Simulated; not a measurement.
# NdGeS4Li2, r2SCAN: a self-consistent calculation at fixed positions

Program: an electronic-structure code (development build), plane waves with its own PAW datasets. The cell is a known structure type with other elements put in, at an estimated volume. It was generated, and needn't be a real material.

## Input

Lengths are in Å, energies in eV and positions fractional. Keys for the starting density, mixing and convergence are left out.

```yaml
crystal:
  lattice:
    - [-3.27892824, 3.27892824, 3.85573491]
    - [3.27892824, -3.27892824, 3.85573491]
    - [3.27892824, 3.27892824, -3.85573491]
  symmetry: { detect: false, time_reversal: true }
  atoms:
    - { symbol: Nd, position: [0.0, 0.0, 0.0], spin: 3.0 }
    - { symbol: Ge, position: [0.5, 0.5, 0.0] }
    - { symbol: S, position: [0.46722, 0.46722, 0.60724] }
    - { symbol: S, position: [0.53278, 0.14002, 0.0] }
    - { symbol: S, position: [0.85998, 0.85998, 0.39276] }
    - { symbol: S, position: [0.14002, 0.53278, 0.0] }
    - { symbol: Li, position: [0.75, 0.25, 0.5] }
    - { symbol: Li, position: [0.25, 0.75, 0.5] }
kpoints:
  mp_grid: { grid: [4, 4, 4], shift: [0.0, 0.0, 0.0] }
magnetization:
  spin_polarized: true
scf:
  occupations: { method: fermi_dirac }
  lower_state_search: standard
hamiltonian:
  pseudopotentials: { kind: paw }
  xc: r2scan
basis:
  ecutwfc: 500
```

## Result

- Free energy: -15693.0410 eV per cell, -1961.6301 eV per atom (its zero depends on the PAW datasets)
- Energy extrapolated to zero smearing: -15693.0086 eV per cell
- Valence electrons: 58
- k-points at the start of the run: 36
- Spin: collinear
- Total spin moment of the cell: about 3.9 μB

Electrons near each atom are the smooth valence density's integral over a sphere (radii in Å: Nd 1.40, Ge 1.40, S 1.32, Li 1.40). The spheres may overlap, only waves up to 11 Å⁻¹ are summed, and the values aren't ionic charges. The spin moments are the program's own, from other spheres that don't overlap.

| Atom | Electrons | Spin moment, μB |
|---|---|---|
| Nd 1 | 11.52 | 3.69 |
| Ge 2 | 13.43 | 0.02 |
| S 3 | 5.43 | -0.01 |
| S 4 | 5.43 | -0.01 |
| S 5 | 5.43 | -0.01 |
| S 6 | 5.43 | -0.01 |
| Li 7 | 2.81 | 0.00 |
| Li 8 | 2.81 | 0.00 |

Long-wave Fourier components of the smooth valence density, as its integral over the cell times exp(-iG·r), in electrons:

| h k l | d, Å | Re | Im |
|---|---|---|---|
| 0 1 0 | 4.996 | -4.71 | 0.00 |
| 0 1 -1 | 4.996 | -4.71 | 0.00 |
| 1 0 0 | 4.996 | -4.71 | 0.00 |
| 1 0 -1 | 4.996 | -4.71 | 0.00 |
| 0 0 1 | 4.637 | 18.7 | 0.00 |
| 1 -1 0 | 4.637 | 18.7 | 0.00 |
| 1 1 -1 | 3.856 | 8.15 | 0.00 |
| 1 -1 1 | 3.279 | 11.6 | 0.00 |
| 1 -1 -1 | 3.279 | 11.6 | 0.00 |
| 0 2 -1 | 2.965 | 19.3 | -8.30 |
| 1 1 0 | 2.965 | 19.3 | 8.30 |
| 1 1 -2 | 2.965 | 19.3 | 8.30 |
| 2 0 -1 | 2.965 | 19.3 | -8.30 |
| 1 0 1 | 2.741 | -1.86 | -4.63 |

This state isn't known to be the ground state. An open f shell has many self-consistent states, and a run often ends in a higher one.
